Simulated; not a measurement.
# ZrBi, PBE: a self-consistent calculation at fixed positions

Program: an electronic-structure code (development build), plane waves with its own PAW datasets. The cell is a known structure type with other elements put in, then strained and with its atoms displaced. It was generated, and needn't be a real material.

## Input

Lengths are in Å, energies in eV and positions fractional. Keys for the starting density, mixing and convergence are left out.

```yaml
crystal:
  lattice:
    - [-0.014497, 2.890274, 2.87821]
    - [2.849631, 0.007192, 2.856521]
    - [2.875319, 2.894272, -0.018495]
  atoms:
    - { symbol: Zr, position: [0.034355, 0.007022, 0.985979] }
    - { symbol: Bi, position: [0.466541, 0.518455, 0.532666] }
kpoints:
  mp_grid: { grid: [5, 5, 5], shift: [0.5, 0.0, 0.0] }
magnetization:
  spin_polarized: false
scf:
  occupations: { method: fermi_dirac }
  lower_state_search: "off"
hamiltonian:
  pseudopotentials: { kind: paw }
  xc: pbe
basis:
  ecutwfc: 420
```

## Result

- Free energy: -16580.1996 eV per cell, -8290.0998 eV per atom (its zero depends on the PAW datasets)
- Energy extrapolated to zero smearing: -16580.1731 eV per cell
- Valence electrons: 27
- k-points at the start of the run: 63
- Spin: not polarised

Electrons near each atom are the smooth valence density's integral over a sphere (radii in Å: Zr 1.40, Bi 1.40). The spheres may overlap, only waves up to 11 Å⁻¹ are summed, and the values aren't ionic charges.

| Atom | Electrons |
|---|---|
| Zr 1 | 10.17 |
| Bi 2 | 13.27 |

Long-wave Fourier components of the smooth valence density, as its integral over the cell times exp(-iG·r), in electrons:

| h k l | d, Å | Re | Im |
|---|---|---|---|
| 0 0 1 | 3.342 | -2.05 | 2.41 |
| 1 0 0 | 3.336 | -2.15 | -3.30 |
| 1 1 1 | 3.313 | -2.24 | -0.16 |
| 0 1 0 | 3.303 | -2.14 | 0.73 |
| 1 0 1 | 2.889 | 13.2 | -0.69 |
| 1 1 0 | 2.876 | 12.9 | -0.75 |
| 0 1 1 | 2.869 | 12.7 | -2.10 |
| 1 0 -1 | 2.046 | 7.30 | 0.85 |
| 1 1 2 | 2.040 | 7.55 | -1.68 |
| 2 1 1 | 2.039 | 7.53 | -0.79 |
| 0 1 -1 | 2.037 | 7.72 | -0.03 |
| 1 -1 0 | 2.032 | 7.46 | 0.88 |
| 1 2 1 | 2.017 | 7.41 | -1.68 |
| 1 0 2 | 1.744 | -0.80 | 0.59 |

This state isn't known to be the ground state.
